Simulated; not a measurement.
# B4Er2C4, PBE: a self-consistent calculation at fixed positions

Program: an electronic-structure code (development build), plane waves with its own PAW datasets. The cell is disordered. It was generated, and needn't be a real material.

## Input

Lengths are in Å, energies in eV and positions fractional. Keys for the starting density, mixing and convergence are left out.

```yaml
crystal:
  lattice:
    - [3.808773, -0.478105, 0.356368]
    - [-0.33501, 5.995843, -0.355178]
    - [-0.517205, 0.594117, 4.490803]
  atoms:
    - { symbol: B, position: [0.098943, 0.537163, 0.01847] }
    - { symbol: B, position: [0.921256, 0.109883, 0.665995] }
    - { symbol: B, position: [0.068998, 0.518246, 0.427229] }
    - { symbol: B, position: [0.938992, 0.833827, 0.44095] }
    - { symbol: Er, position: [0.544795, 0.390904, 0.743714] }
    - { symbol: Er, position: [0.448428, 0.91872, 0.104078] }
    - { symbol: C, position: [0.290586, 0.322061, 0.245704] }
    - { symbol: C, position: [0.527318, 0.786885, 0.622413] }
    - { symbol: C, position: [0.314156, 0.014865, 0.588742] }
    - { symbol: C, position: [0.711628, 0.580873, 0.194638] }
kpoints:
  mp_grid: { grid: [5, 3, 4], shift: [0.0, 0.5, 0.5] }
magnetization:
  spin_polarized: false
scf:
  occupations: { method: fermi_dirac }
  lower_state_search: "off"
hamiltonian:
  pseudopotentials: { kind: paw }
  xc: pbe
basis:
  ecutwfc: 420
```

## Result

- Free energy: -25788.8963 eV per cell, -2578.8896 eV per atom (its zero depends on the PAW datasets)
- Energy extrapolated to zero smearing: -25788.4947 eV per cell
- Valence electrons: 72
- k-points at the start of the run: 30
- Spin: not polarised

Electrons near each atom are the smooth valence density's integral over a sphere (radii in Å: B 1.15, Er 1.40, C 1.06). The spheres may overlap, only waves up to 11 Å⁻¹ are summed, and the values aren't ionic charges.

| Atom | Electrons |
|---|---|
| B 1 | 2.94 |
| B 2 | 2.62 |
| B 3 | 2.97 |
| B 4 | 2.98 |
| Er 5 | 20.47 |
| Er 6 | 20.37 |
| C 7 | 3.58 |
| C 8 | 3.73 |
| C 9 | 3.88 |
| C 10 | 3.72 |

Long-wave Fourier components of the smooth valence density, as its integral over the cell times exp(-iG·r), in electrons:

| h k l | d, Å | Re | Im |
|---|---|---|---|
| 0 1 0 | 5.897 | -0.16 | 0.21 |
| 0 0 1 | 4.544 | 7.01 | 4.72 |
| 1 0 0 | 3.788 | -30.7 | -3.08 |
| 0 1 1 | 3.733 | 20.7 | -9.44 |
| 1 -1 0 | 3.489 | -4.36 | -9.75 |
| 0 1 -1 | 3.480 | -7.08 | 18.8 |
| 1 1 0 | 2.953 | -1.34 | -7.21 |
| 0 2 0 | 2.949 | 12.3 | 25.8 |
| 1 0 -1 | 2.944 | -2.99 | 3.90 |
| 1 0 1 | 2.877 | -16.2 | -9.01 |
| 1 -1 -1 | 2.857 | -21.8 | -10.5 |
| 1 -1 1 | 2.685 | -0.43 | 15.0 |
| 1 -2 0 | 2.564 | -8.72 | 21.4 |
| 0 2 1 | 2.560 | 0.24 | 5.16 |

This state isn't known to be the ground state.
